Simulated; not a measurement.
# F6VHf, r2SCAN +U: a self-consistent calculation at fixed positions

Program: an electronic-structure code (development build), plane waves with its own PAW datasets. The cell matches entry 1532184 of the Crystallography Open Database, at 1.037 times its volume per atom.

## Input

Lengths are in Å, energies in eV and positions fractional. Keys for the starting density, mixing and convergence are left out.

```yaml
crystal:
  lattice:
    - [0.0, 4.06964478, 4.06964478]
    - [4.06964478, 0.0, 4.06964478]
    - [4.06964478, 4.06964478, 0.0]
  atoms:
    - { symbol: F, position: [0.24491, 0.24491, 0.75509] }
    - { symbol: F, position: [0.75509, 0.75509, 0.24491] }
    - { symbol: F, position: [0.75509, 0.24491, 0.24491] }
    - { symbol: F, position: [0.24491, 0.75509, 0.75509] }
    - { symbol: F, position: [0.24491, 0.75509, 0.24491] }
    - { symbol: F, position: [0.75509, 0.24491, 0.75509] }
    - { symbol: V, position: [0.5, 0.5, 0.5] }
    - { symbol: Hf, position: [0.0, 0.0, 0.0] }
kpoints:
  mp_grid: { grid: [4, 4, 4], shift: [0.0, 0.0, 0.0] }
magnetization:
  spin_polarized: true
scf:
  occupations: { method: fermi_dirac }
hamiltonian:
  pseudopotentials: { kind: paw }
  xc: r2scan
  hubbard:
    projectors: all-electron-ortho-atomic
    sites: [{ species: V, l: d, u_eff: 1.08 }]
basis:
  ecutwfc: 500
```

## Result

- Free energy: -23520.5020 eV per cell, -2940.0628 eV per atom (its zero depends on the PAW datasets)
- Energy extrapolated to zero smearing: -23520.5020 eV per cell
- Valence electrons: 81
- k-points at the start of the run: 8
- Spin: collinear
- Total spin moment of the cell: about 3.0 μB

Electrons near each atom are the smooth valence density's integral over a sphere (radii in Å: F 0.96, V 1.40, Hf 1.40). The spheres may overlap, only waves up to 11 Å⁻¹ are summed, and the values aren't ionic charges. The spin moments are the program's own, from other spheres that don't overlap.

| Atom | Electrons | Spin moment, μB |
|---|---|---|
| F 1 | 6.79 | 0.01 |
| F 2 | 6.79 | 0.01 |
| F 3 | 6.79 | 0.01 |
| F 4 | 6.79 | 0.01 |
| F 5 | 6.79 | 0.01 |
| F 6 | 6.79 | 0.01 |
| V 7 | 12.16 | 2.28 |
| Hf 8 | 24.49 | 0.01 |

Eigenvalues of the Hubbard occupation matrices (spin up; spin down):

- V 7 3d: 0.10 0.10 0.99 0.99 0.99; 0.03 0.03 0.03 0.09 0.09

Long-wave Fourier components of the smooth valence density, as its integral over the cell times exp(-iG·r), in electrons:

| h k l | d, Å | Re | Im |
|---|---|---|---|
| 0 0 1 | 4.699 | 12.0 | 0.00 |
| 0 1 0 | 4.699 | 12.0 | 0.00 |
| 1 0 0 | 4.699 | 12.0 | 0.00 |
| 1 1 1 | 4.699 | 12.0 | 0.00 |
| 0 1 1 | 4.070 | 42.3 | 0.00 |
| 1 0 1 | 4.070 | 42.3 | 0.00 |
| 1 1 0 | 4.070 | 42.3 | 0.00 |
| 0 1 -1 | 2.878 | 14.2 | 0.00 |
| 1 0 -1 | 2.878 | 14.2 | 0.00 |
| 1 1 2 | 2.878 | 14.2 | 0.00 |
| 1 2 1 | 2.878 | 14.2 | 0.00 |
| 1 -1 0 | 2.878 | 14.2 | 0.00 |
| 2 1 1 | 2.878 | 14.2 | 0.00 |
| 0 1 2 | 2.454 | 7.47 | 0.00 |

This state isn't known to be the ground state.
